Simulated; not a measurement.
# Nd2Cr2O8, PBE: a self-consistent calculation at fixed positions

Program: an electronic-structure code (development build), plane waves with its own PAW datasets. The cell is strained, with displaced atoms. It was generated, and needn't be a real material.

## Input

Lengths are in Å, energies in eV and positions fractional. Keys for the starting density, mixing and convergence are left out.

```yaml
crystal:
  lattice:
    - [-3.626698, 3.577856, 3.143016]
    - [3.615427, -3.585616, 3.139006]
    - [3.621551, 3.580469, -3.151877]
  atoms:
    - { symbol: Nd, position: [0.007747, 0.997739, 0.008518] }
    - { symbol: Nd, position: [0.749072, 0.243522, 0.508354] }
    - { symbol: Cr, position: [0.505651, 0.515158, 0.006255] }
    - { symbol: Cr, position: [0.236006, 0.726451, 0.483874] }
    - { symbol: O, position: [0.508862, 0.331531, 0.172434] }
    - { symbol: O, position: [0.079475, 0.394263, 0.32467] }
    - { symbol: O, position: [0.155351, 0.340316, 0.815906] }
    - { symbol: O, position: [0.099806, 0.781046, 0.698499] }
    - { symbol: O, position: [0.221638, 0.8976, 0.311275] }
    - { symbol: O, position: [0.679461, 0.499221, 0.828038] }
    - { symbol: O, position: [0.612806, 0.930389, 0.685992] }
    - { symbol: O, position: [0.672103, 0.8556, 0.175669] }
kpoints:
  mp_grid: { grid: [4, 4, 4], shift: [0.5, 0.5, 0.0] }
magnetization:
  spin_polarized: false
scf:
  occupations: { method: fermi_dirac }
  lower_state_search: "off"
hamiltonian:
  pseudopotentials: { kind: paw }
  xc: pbe
basis:
  ecutwfc: 420
```

## Result

- Free energy: -25964.5736 eV per cell, -2163.7145 eV per atom (its zero depends on the PAW datasets)
- Energy extrapolated to zero smearing: -25964.0163 eV per cell
- Valence electrons: 104
- k-points at the start of the run: 32
- Spin: not polarised

Electrons near each atom are the smooth valence density's integral over a sphere (radii in Å: Nd 1.40, Cr 1.40, O 0.95). The spheres may overlap, only waves up to 11 Å⁻¹ are summed, and the values aren't ionic charges.

| Atom | Electrons |
|---|---|
| Nd 1 | 11.61 |
| Nd 2 | 11.57 |
| Cr 3 | 16.57 |
| Cr 4 | 16.33 |
| O 5 | 5.74 |
| O 6 | 5.83 |
| O 7 | 5.74 |
| O 8 | 5.68 |
| O 9 | 5.77 |
| O 10 | 5.72 |
| O 11 | 5.68 |
| O 12 | 5.79 |

Long-wave Fourier components of the smooth valence density, as its integral over the cell times exp(-iG·r), in electrons:

| h k l | d, Å | Re | Im |
|---|---|---|---|
| 1 -1 0 | 5.093 | -0.06 | 1.38 |
| 0 0 1 | 5.086 | 1.46 | -1.15 |
| 1 0 -1 | 4.752 | -3.56 | 4.18 |
| 0 1 0 | 4.736 | -4.41 | 5.22 |
| 0 1 -1 | 4.727 | -4.12 | -2.04 |
| 1 0 0 | 4.716 | -1.95 | -3.70 |
| 1 -1 -1 | 3.619 | 43.1 | -1.51 |
| 1 -1 1 | 3.579 | 42.8 | -2.18 |
| 1 1 -1 | 3.141 | -0.49 | -1.89 |
| 2 -1 -1 | 2.876 | -10.6 | -10.6 |
| 1 0 -2 | 2.876 | -12.6 | -9.87 |
| 1 -2 0 | 2.871 | -9.90 | 7.85 |
| 0 1 1 | 2.866 | -7.37 | -7.33 |
| 0 1 -2 | 2.860 | -8.27 | 10.7 |

This state isn't known to be the ground state.
